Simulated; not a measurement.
# Cl6Cs2Ag2, PBE: a self-consistent calculation at fixed positions

Program: an electronic-structure code (development build), plane waves with its own PAW datasets. The cell is disordered. It was generated, and needn't be a real material.

## Input

Lengths are in Å, energies in eV and positions fractional. Keys for the starting density, mixing and convergence are left out.

```yaml
crystal:
  lattice:
    - [5.582618, 0.788959, -0.070015]
    - [0.648776, 8.914199, -1.036245]
    - [0.996227, -1.393162, 6.542713]
  atoms:
    - { symbol: Cl, position: [0.537572, 0.81021, 0.752057] }
    - { symbol: Cl, position: [0.353797, 0.111432, 0.741751] }
    - { symbol: Cl, position: [0.957705, 0.859335, 0.955054] }
    - { symbol: Cl, position: [0.876693, 0.264692, 0.524195] }
    - { symbol: Cs, position: [0.289487, 0.481327, 0.673791] }
    - { symbol: Cs, position: [0.366025, 0.824518, 0.279169] }
    - { symbol: Ag, position: [0.855787, 0.068209, 0.748574] }
    - { symbol: Ag, position: [0.184019, 0.211517, 0.163447] }
    - { symbol: Cl, position: [0.810132, 0.475383, 0.17924] }
    - { symbol: Cl, position: [0.67756, 0.204016, 0.18741] }
kpoints:
  mp_grid: { grid: [4, 2, 3], shift: [0.5, 0.5, 0.5] }
magnetization:
  spin_polarized: false
scf:
  occupations: { method: fermi_dirac }
  lower_state_search: "off"
hamiltonian:
  pseudopotentials: { kind: paw }
  xc: pbe
basis:
  ecutwfc: 420
```

## Result

- Free energy: -33006.1866 eV per cell, -3300.6187 eV per atom (its zero depends on the PAW datasets)
- Energy extrapolated to zero smearing: -33006.0160 eV per cell
- Valence electrons: 98
- k-points at the start of the run: 12
- Spin: not polarised

Electrons near each atom are the smooth valence density's integral over a sphere (radii in Å: Cl 1.28, Cs 1.40, Ag 1.40). The spheres may overlap, only waves up to 11 Å⁻¹ are summed, and the values aren't ionic charges.

| Atom | Electrons |
|---|---|
| Cl 1 | 6.10 |
| Cl 2 | 6.14 |
| Cl 3 | 6.13 |
| Cl 4 | 6.16 |
| Cs 5 | 6.69 |
| Cs 6 | 6.69 |
| Ag 7 | 17.80 |
| Ag 8 | 17.80 |
| Cl 9 | 6.12 |
| Cl 10 | 6.11 |

Long-wave Fourier components of the smooth valence density, as its integral over the cell times exp(-iG·r), in electrons:

| h k l | d, Å | Re | Im |
|---|---|---|---|
| 0 1 0 | 8.281 | 22.6 | -25.6 |
| 0 0 1 | 6.333 | 8.93 | 5.58 |
| 0 1 -1 | 6.122 | 15.4 | -15.9 |
| 1 0 0 | 5.419 | 11.4 | 0.22 |
| 1 1 0 | 5.186 | 4.39 | -8.97 |
| 1 0 1 | 4.547 | -7.35 | -1.91 |
| 0 1 1 | 4.371 | -2.86 | 12.5 |
| 0 2 -1 | 4.167 | -11.6 | -25.0 |
| 0 2 0 | 4.141 | -9.61 | -10.2 |
| 1 1 -1 | 4.086 | 13.3 | -12.4 |
| 1 -1 0 | 4.079 | 7.99 | 18.0 |
| 1 -1 1 | 4.030 | -7.17 | -5.16 |
| 1 1 1 | 3.943 | -26.4 | 14.5 |
| 1 2 0 | 3.794 | 4.49 | 7.18 |

This state isn't known to be the ground state.
